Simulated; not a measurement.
# Ag2K2F8, a composed functional: a self-consistent calculation at fixed positions

Program: an electronic-structure code (development build), plane waves with its own PAW datasets. The cell is a known structure type with other elements put in, at an estimated volume, with no exact symmetry. It was generated, and needn't be a real material.

## Input

Lengths are in Å, energies in eV and positions fractional. Keys for the starting density, mixing and convergence are left out.

```yaml
crystal:
  lattice:
    - [0.0332902, 5.62850464, -0.0614244]
    - [5.86781191, 0.0332902, 0.11119413]
    - [2.84069756, 2.89158112, -5.81569605]
  atoms:
    - { symbol: Ag, position: [0.488868, 0.993328, 0.012095] }
    - { symbol: Ag, position: [0.987063, 0.497899, 0.988904] }
    - { symbol: K, position: [0.251206, 0.240543, 0.499271] }
    - { symbol: K, position: [0.751602, 0.770269, 0.493826] }
    - { symbol: F, position: [0.763937, 0.275486, 0.771698] }
    - { symbol: F, position: [0.253299, 0.453517, 0.774745] }
    - { symbol: F, position: [0.457038, 0.952082, 0.780844] }
    - { symbol: F, position: [0.945029, 0.800361, 0.781819] }
    - { symbol: F, position: [0.707687, 0.561338, 0.242009] }
    - { symbol: F, position: [0.229284, 0.744102, 0.230922] }
    - { symbol: F, position: [0.064955, 0.248327, 0.228664] }
    - { symbol: F, position: [0.552551, 0.02714, 0.219064] }
kpoints:
  mp_grid: { grid: [4, 4, 3], shift: [0.0, 0.5, 0.0] }
magnetization:
  spin_polarized: false
scf:
  occupations: { method: gaussian, width: 0.0122 }
  lower_state_search: "off"
hamiltonian:
  pseudopotentials: { kind: paw }
  xc: { exchange: { rpw86: 0.2, b88: 0.8 }, correlation: pbe }
basis:
  ecutwfc: 420
```

## Result

- Free energy: -24802.5983 eV per cell, -2066.8832 eV per atom (its zero depends on the PAW datasets)
- Energy extrapolated to zero smearing: -24802.5983 eV per cell
- Valence electrons: 112
- k-points at the start of the run: 24
- Spin: not polarised

Electrons near each atom are the smooth valence density's integral over a sphere (radii in Å: Ag 1.40, K 1.40, F 0.96). The spheres may overlap, only waves up to 11 Å⁻¹ are summed, and the values aren't ionic charges.

| Atom | Electrons |
|---|---|
| Ag 1 | 19.61 |
| Ag 2 | 18.87 |
| K 3 | 7.87 |
| K 4 | 7.86 |
| F 5 | 6.70 |
| F 6 | 6.80 |
| F 7 | 6.76 |
| F 8 | 6.69 |
| F 9 | 6.67 |
| F 10 | 6.80 |
| F 11 | 6.67 |
| F 12 | 6.83 |

Long-wave Fourier components of the smooth valence density, as its integral over the cell times exp(-iG·r), in electrons:

| h k l | d, Å | Re | Im |
|---|---|---|---|
| 0 0 1 | 5.836 | 26.0 | -0.59 |
| 0 1 0 | 5.322 | 2.51 | 1.55 |
| 0 1 1 | 5.162 | 2.04 | -0.71 |
| 1 0 1 | 5.112 | -1.38 | 3.32 |
| 1 0 0 | 5.027 | -0.75 | 0.04 |
| 1 1 1 | 4.085 | -32.7 | -0.84 |
| 1 -1 0 | 4.036 | -29.3 | 0.75 |
| 1 -1 1 | 3.386 | -39.7 | -1.93 |
| 1 1 0 | 3.364 | -40.9 | -2.85 |
| 1 1 2 | 3.330 | -37.5 | -1.12 |
| 0 1 -1 | 3.300 | -1.48 | 1.83 |
| 1 -1 -1 | 3.257 | -39.4 | -0.16 |
| 1 0 2 | 3.233 | -0.80 | 4.69 |
| 0 1 2 | 3.187 | -0.73 | -4.96 |

This state isn't known to be the ground state.
